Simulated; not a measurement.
# Bi2O2Br2, r2SCAN: a self-consistent calculation at fixed positions

Program: an electronic-structure code (development build), plane waves with its own PAW datasets. The cell is strained, with displaced atoms. It was generated, and needn't be a real material.

## Input

Lengths are in Å, energies in eV and positions fractional. Keys for the starting density, mixing and convergence are left out.

```yaml
crystal:
  lattice:
    - [3.728319, -0.014526, 0.015374]
    - [-0.014526, 3.899145, -0.0425]
    - [0.03171, -0.08766, 7.92309]
  atoms:
    - { symbol: Bi, position: [0.02983, 0.438294, 0.159011] }
    - { symbol: Bi, position: [0.598513, 0.044364, 0.82608] }
    - { symbol: O, position: [0.005566, 0.011104, 0.025549] }
    - { symbol: O, position: [0.532369, 0.630838, 0.985948] }
    - { symbol: Br, position: [0.986601, 0.507894, 0.686099] }
    - { symbol: Br, position: [0.556046, 0.030277, 0.321808] }
kpoints:
  mp_grid: { grid: [5, 5, 3], shift: [0.0, 0.0, 0.5] }
magnetization:
  spin_polarized: false
scf:
  occupations: { method: fermi_dirac }
  lower_state_search: "off"
hamiltonian:
  pseudopotentials: { kind: paw }
  xc: r2scan
basis:
  ecutwfc: 500
```

## Result

- Free energy: -31543.8636 eV per cell, -5257.3106 eV per atom (its zero depends on the PAW datasets)
- Energy extrapolated to zero smearing: -31543.8636 eV per cell
- Valence electrons: 56
- k-points at the start of the run: 38
- Spin: not polarised

Electrons near each atom are the smooth valence density's integral over a sphere (radii in Å: Bi 1.40, O 0.95, Br 1.40). The spheres may overlap, only waves up to 11 Å⁻¹ are summed, and the values aren't ionic charges.

| Atom | Electrons |
|---|---|
| Bi 1 | 12.90 |
| Bi 2 | 12.84 |
| O 3 | 5.80 |
| O 4 | 5.71 |
| Br 5 | 6.28 |
| Br 6 | 6.23 |

Long-wave Fourier components of the smooth valence density, as its integral over the cell times exp(-iG·r), in electrons:

| h k l | d, Å | Re | Im |
|---|---|---|---|
| 0 0 1 | 7.921 | 19.7 | 0.28 |
| 0 0 2 | 3.961 | -5.46 | -1.32 |
| 0 1 0 | 3.898 | 1.84 | -3.55 |
| 1 0 0 | 3.728 | 1.84 | 6.24 |
| 0 1 -1 | 3.529 | 2.58 | -6.48 |
| 0 1 1 | 3.468 | -0.93 | 7.57 |
| 1 0 1 | 3.384 | -3.68 | -7.10 |
| 1 0 -1 | 3.363 | 6.64 | 10.2 |
| 0 1 -2 | 2.809 | 1.17 | -8.35 |
| 0 1 2 | 2.748 | -0.76 | 18.5 |
| 1 0 2 | 2.726 | -5.07 | -18.3 |
| 1 -1 0 | 2.704 | -9.51 | 8.70 |
| 1 0 -2 | 2.704 | 5.23 | 14.5 |
| 1 1 0 | 2.684 | -9.05 | 1.15 |

This state isn't known to be the ground state.
